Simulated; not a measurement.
# Se3, HSE06: a self-consistent calculation at fixed positions

Program: an electronic-structure code (development build), plane waves with its own PAW datasets. The cell matches entry 9008579 of the Crystallography Open Database, at 0.972 times its volume per atom.

## Input

Lengths are in Å, energies in eV and positions fractional. Keys for the starting density, mixing and convergence are left out.

```yaml
crystal:
  lattice:
    - [4.314633, 0.0, 0.0]
    - [-2.157312, 3.736584, 0.0]
    - [0.0, 0.0, 4.903382]
  atoms:
    - { symbol: Se, position: [0.217, 0.0, 0.16667] }
    - { symbol: Se, position: [0.0, 0.217, 0.83334] }
    - { symbol: Se, position: [0.783, 0.783, 0.5] }
kpoints:
  mp_grid: { grid: [3, 3, 2], shift: [0, 0, 0] }
magnetization:
  spin_polarized: false
scf:
  occupations: { method: fermi_dirac }
hamiltonian:
  pseudopotentials: { kind: paw }
  xc: hse06
basis:
  ecutwfc: 420
```

## Result

The hybrid ran on the mesh above. Its free energy and density were then corrected to a 5×5×4 mesh, by adding the change that a PBE run showed between the two meshes.

- Free energy: -16411.3315 eV per cell, -5470.4438 eV per atom (its zero depends on the PAW datasets)
- Valence electrons: 48
- k-points at the start of the run: 6
- Spin: not polarised

Electrons near each atom are the smooth valence density's integral over a sphere (radii in Å: Se 1.40). The spheres may overlap, only waves up to 11 Å⁻¹ are summed, and the values aren't ionic charges.

| Atom | Electrons |
|---|---|
| Se 1 | 15.10 |
| Se 2 | 15.10 |
| Se 3 | 15.10 |

Long-wave Fourier components of the smooth valence density, as its integral over the cell times exp(-iG·r), in electrons:

| h k l | d, Å | Re | Im |
|---|---|---|---|
| 0 1 0 | 3.737 | 17.2 | 0.00 |
| 1 0 0 | 3.737 | 17.2 | 0.00 |
| 1 -1 0 | 3.737 | 17.2 | 0.00 |
| 0 1 1 | 2.972 | 13.4 | -23.2 |
| 0 1 -1 | 2.972 | -4.80 | -8.31 |
| 1 0 1 | 2.972 | -4.80 | -8.31 |
| 1 0 -1 | 2.972 | 13.4 | -23.2 |
| 1 -1 1 | 2.972 | -26.8 | 0.00 |
| 1 -1 -1 | 2.972 | 9.59 | 0.00 |
| 1 -2 0 | 2.157 | -4.27 | -12.8 |
| 1 1 0 | 2.157 | -4.27 | -12.8 |
| 2 -1 0 | 2.157 | -4.27 | 12.8 |
| 0 1 2 | 2.050 | 3.71 | 6.42 |
| 0 1 -2 | 2.050 | -10.0 | 17.3 |

This state isn't known to be the ground state.
